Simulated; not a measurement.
# Co6MgP4, r2SCAN: a self-consistent calculation at fixed positions

Program: an electronic-structure code (development build), plane waves with its own PAW datasets. The cell is a slab in vacuum. It was generated, and needn't be a real material.

## Input

Lengths are in Å, energies in eV and positions fractional. Keys for the starting density, mixing and convergence are left out.

```yaml
crystal:
  lattice:
    - [3.372969, 0.0, 0.0]
    - [-0.012632, 6.5689, 0.0]
    - [0.0, 0.0, 21.81627411]
  atoms:
    - { symbol: Co, position: [0.956849, 0.624267, 0.43164826] }
    - { symbol: Co, position: [0.973677, 0.368442, 0.60334941] }
    - { symbol: Co, position: [0.956837, 0.971509, 0.59916727] }
    - { symbol: Co, position: [0.57097, 0.628256, 0.6103826] }
    - { symbol: Co, position: [0.500385, 0.833624, 0.49408429] }
    - { symbol: Co, position: [0.371864, 0.46566, 0.52075409] }
    - { symbol: Mg, position: [0.959384, 0.148811, 0.45881876] }
    - { symbol: P, position: [0.467706, 0.177447, 0.54182549] }
    - { symbol: P, position: [0.478507, 0.439517, 0.3896174] }
    - { symbol: P, position: [0.445592, 0.868644, 0.40208414] }
    - { symbol: P, position: [0.98179, 0.673728, 0.53139797] }
kpoints:
  mp_grid: { grid: [5, 3, 1], shift: [0.0, 0.5, 0.0] }
magnetization:
  spin_polarized: false
scf:
  occupations: { method: fermi_dirac, width: 0.023 }
  lower_state_search: "off"
hamiltonian:
  pseudopotentials: { kind: paw }
  xc: r2scan
efield:
  axis: 3
  dipole_correction: true
basis:
  ecutwfc: 500
```

## Result

- Free energy: -35746.4870 eV per cell, -3249.6806 eV per atom (its zero depends on the PAW datasets)
- Energy extrapolated to zero smearing: -35746.4708 eV per cell
- Valence electrons: 132
- k-points at the start of the run: 8
- Spin: not polarised

Electrons near each atom are the smooth valence density's integral over a sphere (radii in Å: Co 1.39, Mg 1.40, P 1.39). The spheres may overlap, only waves up to 11 Å⁻¹ are summed, and the values aren't ionic charges.

| Atom | Electrons |
|---|---|
| Co 1 | 17.22 |
| Co 2 | 16.70 |
| Co 3 | 16.38 |
| Co 4 | 16.75 |
| Co 5 | 17.61 |
| Co 6 | 17.82 |
| Mg 7 | 9.05 |
| P 8 | 5.21 |
| P 9 | 4.35 |
| P 10 | 4.73 |
| P 11 | 6.05 |

Long-wave Fourier components of the smooth valence density, as its integral over the cell times exp(-iG·r), in electrons:

| h k l | d, Å | Re | Im |
|---|---|---|---|
| 0 0 1 | 21.816 | -116 | 19.1 |
| 0 0 2 | 10.908 | 75.0 | -28.9 |
| 0 0 3 | 7.272 | -26.6 | 24.4 |
| 0 1 0 | 6.569 | -20.6 | 18.2 |
| 0 1 1 | 6.290 | 20.3 | -18.9 |
| 0 1 -1 | 6.290 | 14.6 | -13.9 |
| 0 1 2 | 5.627 | -15.1 | 15.6 |
| 0 1 -2 | 5.627 | -3.76 | 8.09 |
| 0 0 4 | 5.454 | -10.7 | -7.78 |
| 0 1 3 | 4.875 | 8.51 | -9.72 |
| 0 1 -3 | 4.875 | -7.79 | -2.96 |
| 0 0 5 | 4.363 | 26.0 | -13.2 |
| 0 1 4 | 4.196 | -3.55 | 4.28 |
| 0 1 -4 | 4.196 | 15.5 | -0.21 |

This state isn't known to be the ground state.
